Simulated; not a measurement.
# ScGaNi2, PBE: a self-consistent calculation at fixed positions

Program: an electronic-structure code (development build), plane waves with its own PAW datasets. The cell matches entry 1523490 of the Crystallography Open Database, at 1.038 times its volume per atom.

## Input

Lengths are in Å, energies in eV and positions fractional. Keys for the starting density, mixing and convergence are left out.

```yaml
crystal:
  lattice:
    - [0.0, 3.050067, 3.050067]
    - [3.050067, 0.0, 3.050067]
    - [3.050067, 3.050067, 0.0]
  atoms:
    - { symbol: Sc, position: [0.5, 0.5, 0.5] }
    - { symbol: Ga, position: [0.0, 0.0, 0.0] }
    - { symbol: Ni, position: [0.25, 0.25, 0.25] }
    - { symbol: Ni, position: [0.75, 0.75, 0.75] }
kpoints:
  mp_grid: { grid: [5, 5, 5], shift: [0.0, 0.0, 0.0] }
magnetization:
  spin_polarized: false
scf:
  occupations: { method: cold, width: 0.1393 }
  lower_state_search: "off"
hamiltonian:
  pseudopotentials: { kind: paw }
  xc: pbe
basis:
  ecutwfc: 420
```

## Result

- Free energy: -17600.4923 eV per cell, -4400.1231 eV per atom (its zero depends on the PAW datasets)
- Energy extrapolated to zero smearing: -17600.4899 eV per cell
- Valence electrons: 60
- k-points at the start of the run: 10
- Spin: not polarised

Electrons near each atom are the smooth valence density's integral over a sphere (radii in Å: Sc 1.40, Ga 1.40, Ni 1.38). The spheres may overlap, only waves up to 11 Å⁻¹ are summed, and the values aren't ionic charges.

| Atom | Electrons |
|---|---|
| Sc 1 | 9.86 |
| Ga 2 | 12.23 |
| Ni 3 | 17.66 |
| Ni 4 | 17.66 |

Long-wave Fourier components of the smooth valence density, as its integral over the cell times exp(-iG·r), in electrons:

| h k l | d, Å | Re | Im |
|---|---|---|---|
| 0 0 1 | 3.522 | 2.67 | 0.00 |
| 0 1 0 | 3.522 | 2.67 | 0.00 |
| 1 0 0 | 3.522 | 2.67 | 0.00 |
| 1 1 1 | 3.522 | 2.67 | 0.00 |
| 0 1 1 | 3.050 | -11.9 | 0.00 |
| 1 0 1 | 3.050 | -11.9 | 0.00 |
| 1 1 0 | 3.050 | -11.9 | 0.00 |
| 1 2 1 | 2.157 | 34.0 | 0.00 |
| 2 1 1 | 2.157 | 34.0 | 0.00 |
| 0 1 -1 | 2.157 | 34.0 | 0.00 |
| 1 0 -1 | 2.157 | 34.0 | 0.00 |
| 1 1 2 | 2.157 | 34.0 | 0.00 |
| 1 -1 0 | 2.157 | 34.0 | 0.00 |
| 0 1 2 | 1.839 | 2.87 | 0.00 |

This state isn't known to be the ground state.
